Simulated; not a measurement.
# Ir6TbAs4, a composed functional: a self-consistent calculation at fixed positions

Program: an electronic-structure code (development build), plane waves with its own PAW datasets. The cell is a known structure type with other elements put in, then strained and with its atoms displaced. It was generated, and needn't be a real material.

## Input

Lengths are in Å, energies in eV and positions fractional. Keys for the starting density, mixing and convergence are left out.

```yaml
crystal:
  lattice:
    - [7.287161, -0.03691, -0.038549]
    - [-3.675546, 6.381326, 0.013001]
    - [-0.020102, -0.003777, 3.826936]
  atoms:
    - { symbol: Ir, position: [0.537531, 0.465582, 0.980098] }
    - { symbol: Ir, position: [0.928595, 0.469938, 0.000593] }
    - { symbol: Ir, position: [0.530722, 0.063998, 0.996586] }
    - { symbol: Tb, position: [0.001209, 0.003524, 0.990949] }
    - { symbol: As, position: [0.810792, 0.185252, 0.509796] }
    - { symbol: As, position: [0.378524, 0.185299, 0.499984] }
    - { symbol: As, position: [0.813727, 0.631414, 0.498336] }
    - { symbol: As, position: [0.330725, 0.665289, 0.995931] }
    - { symbol: Ir, position: [0.20356, 0.792696, 0.515283] }
    - { symbol: Ir, position: [0.596273, 0.801132, 0.503219] }
    - { symbol: Ir, position: [0.201121, 0.397565, 0.500762] }
kpoints:
  mp_grid: { grid: [3, 3, 5], shift: [0.0, 0.0, 0.5] }
magnetization:
  spin_polarized: false
scf:
  occupations: { method: fermi_dirac }
  lower_state_search: "off"
hamiltonian:
  pseudopotentials: { kind: paw }
  xc: { exchange: { b88: 0.11, slater: 0.89 }, correlation: lyp }
basis:
  ecutwfc: 420
```

## Result

- Free energy: -98309.9398 eV per cell, -8937.2673 eV per atom (its zero depends on the PAW datasets)
- Energy extrapolated to zero smearing: -98309.4279 eV per cell
- Valence electrons: 181
- k-points at the start of the run: 23
- Spin: not polarised

Electrons near each atom are the smooth valence density's integral over a sphere (radii in Å: Ir 1.40, Tb 1.40, As 1.40). The spheres may overlap, only waves up to 11 Å⁻¹ are summed, and the values aren't ionic charges.

| Atom | Electrons |
|---|---|
| Ir 1 | 16.05 |
| Ir 2 | 16.04 |
| Ir 3 | 16.08 |
| Tb 4 | 16.93 |
| As 5 | 14.50 |
| As 6 | 14.48 |
| As 7 | 14.51 |
| As 8 | 14.82 |
| Ir 9 | 16.19 |
| Ir 10 | 16.17 |
| Ir 11 | 16.13 |

Long-wave Fourier components of the smooth valence density, as its integral over the cell times exp(-iG·r), in electrons:

| h k l | d, Å | Re | Im |
|---|---|---|---|
| 0 1 0 | 6.363 | -7.47 | 4.13 |
| 1 -1 0 | 6.351 | -8.56 | 3.55 |
| 1 0 0 | 6.296 | -8.53 | -3.49 |
| 0 0 1 | 3.827 | -9.36 | 4.88 |
| 1 -2 0 | 3.682 | 0.80 | 2.59 |
| 1 1 0 | 3.650 | 0.17 | 0.15 |
| 2 -1 0 | 3.643 | 2.81 | 1.16 |
| 1 -1 -1 | 3.290 | -2.59 | -3.48 |
| 1 0 -1 | 3.285 | -2.28 | 2.78 |
| 0 1 -1 | 3.282 | -2.62 | -2.32 |
| 0 1 1 | 3.276 | -3.31 | -2.01 |
| 1 -1 1 | 3.266 | -2.33 | -2.83 |
| 1 0 1 | 3.256 | -1.63 | 1.39 |
| 0 2 0 | 3.181 | 4.03 | -12.5 |

This state isn't known to be the ground state.
